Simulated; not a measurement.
# V2O4Li2, PBE +U: a self-consistent calculation at fixed positions

Program: an electronic-structure code (development build), plane waves with its own PAW datasets. The cell is a slab in vacuum. It was generated, and needn't be a real material.

## Input

Lengths are in Å, energies in eV and positions fractional. Keys for the starting density, mixing and convergence are left out.

```yaml
crystal:
  lattice:
    - [2.785085, 0.0, 0.0]
    - [-1.579012, -2.49612, 0.0]
    - [0.0, 0.0, 26.03076988]
  atoms:
    - { symbol: V, position: [0.536264, 0.442659, 0.32653664], spin: 2.0 }
    - { symbol: V, position: [0.865091, 0.159701, 0.52327726], spin: -2.0 }
    - { symbol: O, position: [0.882529, 0.14325, 0.37039193] }
    - { symbol: O, position: [0.187102, 0.786672, 0.56679515] }
    - { symbol: O, position: [0.558703, 0.479657, 0.47703408] }
    - { symbol: O, position: [0.843795, 0.144214, 0.67346337] }
    - { symbol: Li, position: [0.2028, 0.804483, 0.42422092] }
    - { symbol: Li, position: [0.534788, 0.46911, 0.621493] }
kpoints:
  mp_grid: { grid: [8, 7, 1], shift: [0.0, 0.5, 0.0] }
magnetization:
  spin_polarized: true
scf:
  occupations: { method: fermi_dirac }
hamiltonian:
  pseudopotentials: { kind: paw }
  xc: pbe
  hubbard:
    projectors: all-electron-ortho-atomic
    sites: [{ species: V, l: d, u_eff: 6.4 }]
efield:
  axis: 3
  dipole_correction: true
basis:
  ecutwfc: 420
```

## Result

- Free energy: -8497.2917 eV per cell, -1062.1615 eV per atom (its zero depends on the PAW datasets)
- Energy extrapolated to zero smearing: -8497.2527 eV per cell
- Valence electrons: 56
- k-points at the start of the run: 29
- Spin: collinear
- Total spin moment of the cell: about 2.9 μB

Electrons near each atom are the smooth valence density's integral over a sphere (radii in Å: V 1.40, O 0.95, Li 1.40). The spheres may overlap, only waves up to 11 Å⁻¹ are summed, and the values aren't ionic charges. The spin moments are the program's own, from other spheres that don't overlap.

| Atom | Electrons | Spin moment, μB |
|---|---|---|
| V 1 | 12.56 | 2.06 |
| V 2 | 13.00 | -1.51 |
| O 3 | 5.80 | 0.02 |
| O 4 | 5.82 | 0.01 |
| O 5 | 5.79 | 0.01 |
| O 6 | 5.21 | 1.30 |
| Li 7 | 3.26 | 0.00 |
| Li 8 | 3.20 | 0.00 |

Long-wave Fourier components of the smooth valence density, as its integral over the cell times exp(-iG·r), in electrons:

| h k l | d, Å | Re | Im |
|---|---|---|---|
| 0 0 1 | 26.031 | -41.7 | -6.31 |
| 0 0 2 | 13.015 | 12.5 | 4.57 |
| 0 0 3 | 8.677 | 5.58 | 4.54 |
| 0 0 4 | 6.508 | -1.24 | -12.9 |
| 0 0 5 | 5.206 | -13.4 | 13.7 |
| 0 0 6 | 4.338 | 18.9 | -8.00 |
| 0 0 7 | 3.719 | -9.27 | 1.69 |
| 0 0 8 | 3.254 | -4.39 | 0.46 |
| 0 0 9 | 2.892 | 8.84 | 1.23 |
| 0 0 10 | 2.603 | -2.62 | -3.08 |
| 1 -1 0 | 2.508 | 3.14 | 4.42 |
| 1 -1 1 | 2.496 | -4.71 | -10.5 |
| 1 -1 -1 | 2.496 | 3.60 | 2.76 |
| 0 1 0 | 2.496 | -2.31 | -10.0 |

This state isn't known to be the ground state.
